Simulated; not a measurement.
# F11Hf2VNa, r2SCAN: a self-consistent calculation at fixed positions

Program: an electronic-structure code (development build), plane waves with its own PAW datasets. The cell is strained, with displaced atoms. It was generated, and needn't be a real material.

## Input

Lengths are in Å, energies in eV and positions fractional. Keys for the starting density, mixing and convergence are left out.

```yaml
crystal:
  lattice:
    - [4.522298, 3.369208, -0.054088]
    - [4.513369, -3.357181, -0.063498]
    - [3.467172, -0.005176, -6.97775]
  atoms:
    - { symbol: F, position: [0.271715, 0.25803, 0.887865] }
    - { symbol: F, position: [0.730299, 0.735341, 0.111083] }
    - { symbol: Hf, position: [0.513586, 0.492043, 0.785186] }
    - { symbol: Hf, position: [0.511326, 0.480739, 0.237726] }
    - { symbol: V, position: [0.994432, 0.986575, 0.505277] }
    - { symbol: F, position: [0.517358, 0.492419, 0.499592] }
    - { symbol: F, position: [0.224868, 0.810825, 0.683809] }
    - { symbol: F, position: [0.208055, 0.786805, 0.298542] }
    - { symbol: F, position: [0.768837, 0.196127, 0.306661] }
    - { symbol: F, position: [0.796903, 0.233156, 0.679051] }
    - { symbol: F, position: [0.334075, 0.657687, 0.005157] }
    - { symbol: F, position: [0.688042, 0.338824, 0.010658] }
    - { symbol: Na, position: [0.001325, 0.999611, 0.996332] }
    - { symbol: F, position: [0.266879, 0.240362, 0.34892] }
    - { symbol: F, position: [0.723934, 0.754807, 0.651745] }
kpoints:
  mp_grid: { grid: [4, 4, 3], shift: [0.0, 0.0, 0.0] }
magnetization:
  spin_polarized: false
scf:
  occupations: { method: fermi_dirac }
  lower_state_search: "off"
hamiltonian:
  pseudopotentials: { kind: paw }
  xc: r2scan
basis:
  ecutwfc: 500
```

## Result

- Free energy: -44799.8926 eV per cell, -2986.6595 eV per atom (its zero depends on the PAW datasets)
- Energy extrapolated to zero smearing: -44799.6917 eV per cell
- Valence electrons: 151
- k-points at the start of the run: 26
- Spin: not polarised

Electrons near each atom are the smooth valence density's integral over a sphere (radii in Å: F 0.96, Hf 1.40, V 1.40, Na 1.40). The spheres may overlap, only waves up to 11 Å⁻¹ are summed, and the values aren't ionic charges.

| Atom | Electrons |
|---|---|
| F 1 | 6.80 |
| F 2 | 6.81 |
| Hf 3 | 24.52 |
| Hf 4 | 24.76 |
| V 5 | 12.11 |
| F 6 | 6.79 |
| F 7 | 6.76 |
| F 8 | 6.77 |
| F 9 | 6.84 |
| F 10 | 6.80 |
| F 11 | 6.82 |
| F 12 | 6.85 |
| Na 13 | 8.43 |
| F 14 | 6.80 |
| F 15 | 6.84 |

Long-wave Fourier components of the smooth valence density, as its integral over the cell times exp(-iG·r), in electrons:

| h k l | d, Å | Re | Im |
|---|---|---|---|
| 0 0 1 | 6.932 | 2.75 | -1.11 |
| 1 0 0 | 5.168 | -35.4 | 4.67 |
| 0 1 0 | 5.150 | -32.0 | -3.36 |
| 1 0 1 | 4.880 | -12.5 | 0.67 |
| 0 1 1 | 4.879 | -16.4 | 0.22 |
| 1 1 1 | 4.475 | 3.11 | -2.13 |
| 1 1 0 | 4.020 | 75.2 | -1.41 |
| 1 0 -1 | 3.663 | -7.55 | -1.68 |
| 0 1 -1 | 3.651 | -8.49 | -0.93 |
| 1 1 2 | 3.545 | -22.7 | 2.27 |
| 0 0 2 | 3.466 | -20.6 | 2.04 |
| 0 1 2 | 3.372 | 55.9 | -1.39 |
| 1 0 2 | 3.368 | 58.4 | -6.15 |
| 1 -1 0 | 3.363 | 54.3 | -8.08 |

This state isn't known to be the ground state.
